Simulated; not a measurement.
# BaNSiGa, a composed functional: a self-consistent calculation at fixed positions

Program: an electronic-structure code (development build), plane waves with its own PAW datasets. The cell is a known structure type with other elements put in, then strained and with its atoms displaced. It was generated, and needn't be a real material.

## Input

Lengths are in Å, energies in eV and positions fractional. Keys for the starting density, mixing and convergence are left out.

```yaml
crystal:
  lattice:
    - [4.309716, 0.080538, 0.125433]
    - [-2.08511, 3.760514, -0.090998]
    - [0.153684, -0.040012, 5.305695]
  atoms:
    - { symbol: Ba, position: [0.992518, 0.993488, 0.998549] }
    - { symbol: "N", position: [0.670675, 0.335631, 0.879901] }
    - { symbol: Si, position: [0.323957, 0.660726, 0.447187] }
    - { symbol: Ga, position: [0.658677, 0.337458, 0.543498] }
kpoints:
  mp_grid: { grid: [3, 3, 2], shift: [0, 0, 0] }
magnetization:
  spin_polarized: false
scf:
  occupations: { method: fermi_dirac, width: 0.1428 }
hamiltonian:
  pseudopotentials: { kind: paw }
  xc:
    exchange: hjs_pbesol
    correlation: pbesol
    exx: { coeff: 0.318, omega: 0.229 }
basis:
  ecutwfc: 420
```

## Result

The hybrid ran on the mesh above. Its free energy and density were then corrected to a 5×5×4 mesh, by adding the change that a PBEsol run showed between the two meshes.

- Free energy: -10663.9083 eV per cell, -2665.9771 eV per atom (its zero depends on the PAW datasets)
- Valence electrons: 32
- k-points at the start of the run: 10
- Spin: not polarised

Electrons near each atom are the smooth valence density's integral over a sphere (radii in Å: Ba 1.40, N 1.02, Si 1.40, Ga 1.40). The spheres may overlap, only waves up to 11 Å⁻¹ are summed, and the values aren't ionic charges.

| Atom | Electrons |
|---|---|
| Ba 1 | 7.44 |
| N 2 | 4.82 |
| Si 3 | 3.08 |
| Ga 4 | 12.56 |

Long-wave Fourier components of the smooth valence density, as its integral over the cell times exp(-iG·r), in electrons:

| h k l | d, Å | Re | Im |
|---|---|---|---|
| 0 0 1 | 5.298 | -3.23 | 5.33 |
| 1 0 0 | 3.805 | -3.32 | 10.9 |
| 0 1 0 | 3.798 | -3.41 | -10.6 |
| 1 -1 0 | 3.684 | -2.48 | -11.1 |
| 1 0 1 | 3.156 | 3.22 | -6.35 |
| 0 1 -1 | 3.112 | 3.00 | 6.88 |
| 1 -1 1 | 3.111 | 11.4 | 2.75 |
| 0 1 1 | 3.063 | 11.9 | 2.22 |
| 1 0 -1 | 3.029 | 12.0 | -1.70 |
| 1 -1 -1 | 2.946 | 1.80 | 6.87 |
| 0 0 2 | 2.649 | 10.8 | -0.57 |
| 1 0 2 | 2.220 | -0.78 | 6.27 |
| 1 1 0 | 2.219 | 11.5 | 0.22 |
| 1 -1 2 | 2.213 | -3.03 | -5.36 |

This state isn't known to be the ground state.
